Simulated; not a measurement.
# Ag2O4Rb2, PBEsol: a self-consistent calculation at fixed positions

Program: an electronic-structure code (development build), plane waves with its own PAW datasets. The cell is a known structure type with other elements put in, at an estimated volume. It was generated, and needn't be a real material.

## Input

Lengths are in Å, energies in eV and positions fractional. Keys for the starting density, mixing and convergence are left out.

```yaml
crystal:
  lattice:
    - [4.868767, 0.0, 0.0]
    - [2.434384, -6.121609, 0.0]
    - [0.0, 0.0, -5.530838]
  atoms:
    - { symbol: Ag, position: [0.0, 0.0, 0.75] }
    - { symbol: Ag, position: [0.0, 0.0, 0.25] }
    - { symbol: O, position: [0.104, 0.792, 0.0] }
    - { symbol: O, position: [0.896, 0.208, 0.5] }
    - { symbol: O, position: [0.896, 0.208, 0.0] }
    - { symbol: O, position: [0.104, 0.792, 0.5] }
    - { symbol: Rb, position: [0.308, 0.384, 0.75] }
    - { symbol: Rb, position: [0.692, 0.616, 0.25] }
kpoints:
  mp_grid: { grid: [4, 3, 3], shift: [0.0, 0.5, 0.5] }
magnetization:
  spin_polarized: false
scf:
  occupations: { method: cold, width: 0.0205 }
  lower_state_search: "off"
hamiltonian:
  pseudopotentials: { kind: paw }
  xc: pbesol
basis:
  ecutwfc: 420
```

## Result

- Free energy: -23716.2767 eV per cell, -2964.5346 eV per atom (its zero depends on the PAW datasets)
- Energy extrapolated to zero smearing: -23716.2767 eV per cell
- Valence electrons: 80
- k-points at the start of the run: 14
- Spin: not polarised

Electrons near each atom are the smooth valence density's integral over a sphere (radii in Å: Ag 1.40, O 0.95, Rb 1.40). The spheres may overlap, only waves up to 11 Å⁻¹ are summed, and the values aren't ionic charges.

| Atom | Electrons |
|---|---|
| Ag 1 | 19.30 |
| Ag 2 | 19.30 |
| O 3 | 5.71 |
| O 4 | 5.71 |
| O 5 | 5.71 |
| O 6 | 5.71 |
| Rb 7 | 7.47 |
| Rb 8 | 7.47 |

Long-wave Fourier components of the smooth valence density, as the integral over the cell of the density times exp(-iG·r), in electrons:

| h k l | d, Å | Re | Im |
|---|---|---|---|
| 0 1 0 | 6.122 | 29.0 | 0.00 |
| 1 1 0 | 4.524 | 43.7 | 0.00 |
| 1 0 0 | 4.524 | 43.7 | 0.00 |
| 0 1 1 | 4.104 | 7.66 | 0.00 |
| 0 1 -1 | 4.104 | -7.66 | 0.00 |
| 1 0 1 | 3.502 | 9.35 | 0.00 |
| 1 0 -1 | 3.502 | -9.35 | 0.00 |
| 1 1 1 | 3.502 | -9.35 | 0.00 |
| 1 1 -1 | 3.502 | 9.35 | 0.00 |
| 1 2 0 | 3.128 | 26.3 | 0.00 |
| 1 -1 0 | 3.128 | 26.3 | 0.00 |
| 0 2 0 | 3.061 | 10.3 | 0.00 |
| 0 0 2 | 2.765 | -13.8 | 0.00 |
| 1 2 1 | 2.723 | 3.38 | 0.00 |

This state isn't known to be the ground state.
